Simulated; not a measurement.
# Sr3Ru2O7Pt3In, r2SCAN: a self-consistent calculation at fixed positions

Program: an electronic-structure code (development build), plane waves with its own PAW datasets. The cell is a stack of two films. It was generated, and needn't be a real material.

## Input

Lengths are in Å, energies in eV and positions fractional. Keys for the starting density, mixing and convergence are left out.

```yaml
crystal:
  lattice:
    - [3.915821, -0.037372, -0.090552]
    - [-0.037372, 3.939492, 0.027338]
    - [-0.331341, 0.100033, 14.758807]
  atoms:
    - { symbol: Sr, position: [0.407115, 0.498306, 0.196301] }
    - { symbol: Sr, position: [0.42569, 0.539816, 0.455231] }
    - { symbol: Sr, position: [0.942574, 0.994777, 0.630279] }
    - { symbol: Ru, position: [0.924681, 0.993948, 0.062113] }
    - { symbol: Ru, position: [0.946686, 0.037966, 0.329705] }
    - { symbol: O, position: [0.90782, 0.999166, 0.203525] }
    - { symbol: O, position: [0.467061, 0.527774, 0.619288] }
    - { symbol: O, position: [0.931888, 0.019269, 0.468613] }
    - { symbol: O, position: [0.419624, 0.036569, 0.05927] }
    - { symbol: O, position: [0.964893, 0.517742, 0.069333] }
    - { symbol: O, position: [0.467226, 0.993072, 0.333505] }
    - { symbol: O, position: [0.944385, 0.532943, 0.329706] }
    - { symbol: Pt, position: [0.279814, 0.79605, 0.78007] }
    - { symbol: Pt, position: [0.271085, 0.294549, 0.927695] }
    - { symbol: Pt, position: [0.750236, 0.327861, 0.769554] }
    - { symbol: In, position: [0.777502, 0.800299, 0.923282] }
kpoints:
  mp_grid: { grid: [5, 5, 2], shift: [0.5, 0.0, 0.0] }
magnetization:
  spin_polarized: false
scf:
  occupations: { method: fermi_dirac }
  lower_state_search: "off"
hamiltonian:
  pseudopotentials: { kind: paw }
  xc: r2scan
basis:
  ecutwfc: 500
```

## Result

- Free energy: -69650.7551 eV per cell, -4353.1722 eV per atom (its zero depends on the PAW datasets)
- Energy extrapolated to zero smearing: -69650.5524 eV per cell
- Valence electrons: 171
- k-points at the start of the run: 26
- Spin: not polarised

Electrons near each atom are the smooth valence density's integral over a sphere (radii in Å: Sr 1.40, Ru 1.40, O 0.95, Pt 1.40, In 1.40). The spheres may overlap, only waves up to 11 Å⁻¹ are summed, and the values aren't ionic charges.

| Atom | Electrons |
|---|---|
| Sr 1 | 8.04 |
| Sr 2 | 8.10 |
| Sr 3 | 8.27 |
| Ru 4 | 15.99 |
| Ru 5 | 15.97 |
| O 6 | 5.78 |
| O 7 | 5.55 |
| O 8 | 5.67 |
| O 9 | 5.74 |
| O 10 | 5.76 |
| O 11 | 5.78 |
| O 12 | 5.77 |
| Pt 13 | 17.03 |
| Pt 14 | 17.00 |
| Pt 15 | 16.99 |
| In 16 | 11.87 |

Long-wave Fourier components of the smooth valence density, as its integral over the cell times exp(-iG·r), in electrons:

| h k l | d, Å | Re | Im |
|---|---|---|---|
| 0 0 1 | 14.746 | 23.4 | 6.23 |
| 0 0 2 | 7.373 | -9.12 | 20.2 |
| 0 0 3 | 4.915 | 13.0 | -14.7 |
| 0 1 0 | 3.939 | 18.8 | -2.66 |
| 1 0 0 | 3.912 | 18.1 | 4.52 |
| 1 0 -1 | 3.825 | -0.86 | 10.6 |
| 0 1 1 | 3.818 | 2.95 | -17.9 |
| 0 1 -1 | 3.793 | 5.02 | 10.3 |
| 1 0 1 | 3.740 | 9.27 | -17.6 |
| 0 0 4 | 3.687 | 3.32 | -14.9 |
| 1 0 -2 | 3.523 | -1.85 | -2.64 |
| 0 1 2 | 3.493 | 6.39 | -1.37 |
| 0 1 -2 | 3.455 | 1.26 | -2.26 |
| 1 0 2 | 3.393 | 6.94 | -4.16 |

This state isn't known to be the ground state.
